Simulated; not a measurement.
# Br2Pt4, LDA with spin-orbit coupling: a self-consistent calculation at fixed positions

Program: an electronic-structure code (development build), plane waves with its own PAW datasets. The cell is a known structure type with other elements put in, then strained and with its atoms displaced. It was generated, and needn't be a real material.

## Input

Lengths are in Å, energies in eV and positions fractional. Keys for the starting density, mixing and convergence are left out.

```yaml
crystal:
  lattice:
    - [-2.318813, 3.65473, 4.010213]
    - [4.478762, 0.019049, -0.108005]
    - [2.349165, 3.686129, -4.021446]
  atoms:
    - { symbol: Br, position: [0.797805, 0.555046, 0.686393] }
    - { symbol: Br, position: [0.198963, 0.45116, 0.297156] }
    - { symbol: Pt, position: [0.204689, 0.15111, 0.90964] }
    - { symbol: Pt, position: [0.608393, 0.162264, 0.281646] }
    - { symbol: Pt, position: [0.775886, 0.854773, 0.094114] }
    - { symbol: Pt, position: [0.406951, 0.861917, 0.689663] }
kpoints:
  mp_grid: { grid: [4, 5, 4], shift: [0.0, 0.0, 0.0] }
magnetization:
  noncollinear: true
  spin_orbit: true
scf:
  occupations: { method: fermi_dirac }
hamiltonian:
  pseudopotentials: { kind: paw_fr }
  xc: lda
basis:
  ecutwfc: 420
```

## Result

- Free energy: -54495.9192 eV per cell, -9082.6532 eV per atom (its zero depends on the PAW datasets)
- Energy extrapolated to zero smearing: -54495.7699 eV per cell
- Valence electrons: 86
- k-points at the start of the run: 42
- Spin: spinor wavefunctions, with every site's spin moment under 0.01 μB

Electrons near each atom are the smooth valence density's integral over a sphere (radii in Å: Br 1.40, Pt 1.40). The spheres may overlap, only waves up to 11 Å⁻¹ are summed, and the values aren't ionic charges.

| Atom | Electrons |
|---|---|
| Br 1 | 5.86 |
| Br 2 | 5.86 |
| Pt 3 | 16.67 |
| Pt 4 | 16.78 |
| Pt 5 | 16.76 |
| Pt 6 | 16.70 |

Long-wave Fourier components of the smooth valence density, as its integral over the cell times exp(-iG·r), in electrons:

| h k l | d, Å | Re | Im |
|---|---|---|---|
| 0 0 1 | 5.390 | 13.2 | -1.25 |
| 1 0 0 | 5.375 | -14.5 | 1.61 |
| 1 -1 -1 | 3.978 | 21.5 | 0.55 |
| 1 0 -1 | 3.958 | -11.6 | 0.29 |
| 0 1 1 | 3.835 | 0.04 | -1.08 |
| 0 1 0 | 3.818 | 23.1 | -1.29 |
| 1 -1 0 | 3.807 | -0.90 | 1.20 |
| 1 0 1 | 3.670 | 30.6 | 1.26 |
| 1 -1 -2 | 2.815 | 15.6 | -2.16 |
| 2 -1 -1 | 2.799 | -16.2 | -2.16 |
| 0 1 2 | 2.709 | 22.1 | -0.56 |
| 1 1 0 | 2.698 | -15.2 | -0.52 |
| 0 0 2 | 2.695 | -11.6 | -3.46 |
| 0 1 -1 | 2.692 | 15.6 | -2.15 |

This state isn't known to be the ground state.
